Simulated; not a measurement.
# H8Hf4, PBE: a self-consistent calculation at fixed positions

Program: an electronic-structure code (development build), plane waves with its own PAW datasets. The cell is a slab in vacuum. It was generated, and needn't be a real material.

## Input

Lengths are in Å, energies in eV and positions fractional. Keys for the starting density, mixing and convergence are left out.

```yaml
crystal:
  lattice:
    - [3.311222, 0.0, 0.0]
    - [-0.382304, 3.23018, 0.0]
    - [0.0, 0.0, 19.703001]
  atoms:
    - { symbol: H, position: [0.637018, 0.881548, 0.089] }
    - { symbol: H, position: [0.104837, 0.320862, 0.222298] }
    - { symbol: H, position: [0.660425, 0.811518, 0.350019] }
    - { symbol: H, position: [0.179956, 0.338249, 0.49021] }
    - { symbol: H, position: [0.179446, 0.367331, 0.096327] }
    - { symbol: H, position: [0.614779, 0.85619, 0.232293] }
    - { symbol: H, position: [0.194905, 0.394398, 0.354547] }
    - { symbol: H, position: [0.71924, 0.884417, 0.473532] }
    - { symbol: Hf, position: [0.146782, 0.890507, 0.041785] }
    - { symbol: Hf, position: [0.624642, 0.312438, 0.166928] }
    - { symbol: Hf, position: [0.157304, 0.84226, 0.283307] }
    - { symbol: Hf, position: [0.676519, 0.347801, 0.403189] }
kpoints:
  mp_grid: { grid: [6, 6, 1], shift: [0.5, 0.0, 0.0] }
magnetization:
  spin_polarized: false
scf:
  occupations: { method: fermi_dirac }
  lower_state_search: "off"
hamiltonian:
  pseudopotentials: { kind: paw }
  xc: pbe
basis:
  ecutwfc: 420
```

## Result

- Free energy: -63013.2832 eV per cell, -5251.1069 eV per atom (its zero depends on the PAW datasets)
- Energy extrapolated to zero smearing: -63013.2173 eV per cell
- Valence electrons: 112
- k-points at the start of the run: 18
- Spin: not polarised

Electrons near each atom are the smooth valence density's integral over a sphere (radii in Å: H 0.66, Hf 1.40). The spheres may overlap, only waves up to 11 Å⁻¹ are summed, and the values aren't ionic charges.

| Atom | Electrons |
|---|---|
| H 1 | 0.76 |
| H 2 | 0.77 |
| H 3 | 0.77 |
| H 4 | 0.54 |
| H 5 | 0.75 |
| H 6 | 0.78 |
| H 7 | 0.76 |
| H 8 | 0.61 |
| Hf 9 | 24.00 |
| Hf 10 | 24.13 |
| Hf 11 | 24.23 |
| Hf 12 | 24.05 |

Long-wave Fourier components of the smooth valence density, as its integral over the cell times exp(-iG·r), in electrons:

| h k l | d, Å | Re | Im |
|---|---|---|---|
| 0 0 1 | 19.703 | 9.94 | -73.6 |
| 0 0 2 | 9.851 | -4.83 | -0.61 |
| 0 0 3 | 6.568 | 11.6 | -21.7 |
| 0 0 4 | 4.926 | -1.59 | -2.56 |
| 0 0 5 | 3.941 | 16.1 | -15.1 |
| 1 0 0 | 3.288 | -0.21 | -0.63 |
| 0 0 6 | 3.284 | -3.70 | -10.7 |
| 1 0 1 | 3.243 | 10.2 | -14.4 |
| 1 0 -1 | 3.243 | 6.70 | -21.1 |
| 0 1 0 | 3.230 | 6.61 | -4.96 |
| 0 1 1 | 3.188 | 11.4 | 9.99 |
| 0 1 -1 | 3.188 | 21.4 | 12.8 |
| 1 0 2 | 3.119 | -1.45 | 2.55 |
| 1 0 -2 | 3.119 | 9.45 | -1.42 |

This state isn't known to be the ground state.
